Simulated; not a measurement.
# Fe2N2, LDA +U: a self-consistent calculation at fixed positions

Program: an electronic-structure code (development build), plane waves with its own PAW datasets. The cell is a known structure type with other elements put in, at an estimated volume. It was generated, and needn't be a real material.

## Input

Lengths are in Å, energies in eV and positions fractional. Keys for the starting density, mixing and convergence are left out.

```yaml
crystal:
  lattice:
    - [2.12024138, 2.12024138, 0.0]
    - [-2.12024138, 2.12024138, 0.0]
    - [0.0, 0.0, 4.24048276]
  atoms:
    - { symbol: Fe, position: [0.0, 0.0, 0.0], spin: 5.0 }
    - { symbol: Fe, position: [0.5, 0.5, 0.5], spin: -5.0 }
    - { symbol: "N", position: [0.0, 0.0, 0.5] }
    - { symbol: "N", position: [0.5, 0.5, 0.0] }
kpoints:
  mp_grid: { grid: [6, 6, 4], shift: [0.0, 0.0, 0.5] }
magnetization:
  spin_polarized: true
scf:
  occupations: { method: fermi_dirac }
hamiltonian:
  pseudopotentials: { kind: paw }
  xc: lda
  hubbard:
    projectors: all-electron-ortho-atomic
    sites: [{ species: Fe, l: d, u_eff: 2.49 }]
basis:
  ecutwfc: 420
```

## Result

- Free energy: -9583.1123 eV per cell, -2395.7781 eV per atom (its zero depends on the PAW datasets)
- Energy extrapolated to zero smearing: -9583.0683 eV per cell
- Valence electrons: 42
- k-points at the start of the run: 72 (the crystal's symmetry wasn't imposed)
- Spin: collinear
- Total spin moment of the cell: about 0.0 μB

Electrons near each atom are the smooth valence density's integral over a sphere (radii in Å: Fe 1.40, N 1.02). The spheres may overlap, only waves up to 11 Å⁻¹ are summed, and the values aren't ionic charges. The spin moments are the program's own, from other spheres that don't overlap.

| Atom | Electrons | Spin moment, μB |
|---|---|---|
| Fe 1 | 15.82 | 3.06 |
| Fe 2 | 15.82 | -3.06 |
| N 3 | 4.83 | -0.07 |
| N 4 | 4.83 | 0.07 |

Long-wave Fourier components of the smooth valence density, as its integral over the cell times exp(-iG·r), in electrons:

| h k l | d, Å | Re | Im |
|---|---|---|---|
| 0 1 1 | 2.448 | 14.4 | 0.00 |
| 0 1 -1 | 2.448 | 14.4 | 0.00 |
| 1 0 1 | 2.448 | 14.2 | 0.00 |
| 1 0 -1 | 2.448 | 14.3 | 0.00 |
| 0 0 2 | 2.120 | 22.1 | 0.00 |
| 1 1 0 | 2.120 | 22.2 | 0.00 |
| 1 -1 0 | 2.120 | 22.2 | 0.00 |
| 0 2 0 | 1.499 | 14.1 | 0.00 |
| 1 1 2 | 1.499 | 13.8 | 0.00 |
| 1 1 -2 | 1.499 | 14.0 | 0.00 |
| 1 -1 2 | 1.499 | 13.8 | 0.00 |
| 1 -1 -2 | 1.499 | 14.0 | 0.00 |
| 2 0 0 | 1.499 | 13.7 | 0.00 |
| 0 1 3 | 1.279 | 7.84 | 0.00 |

This state isn't known to be the ground state.
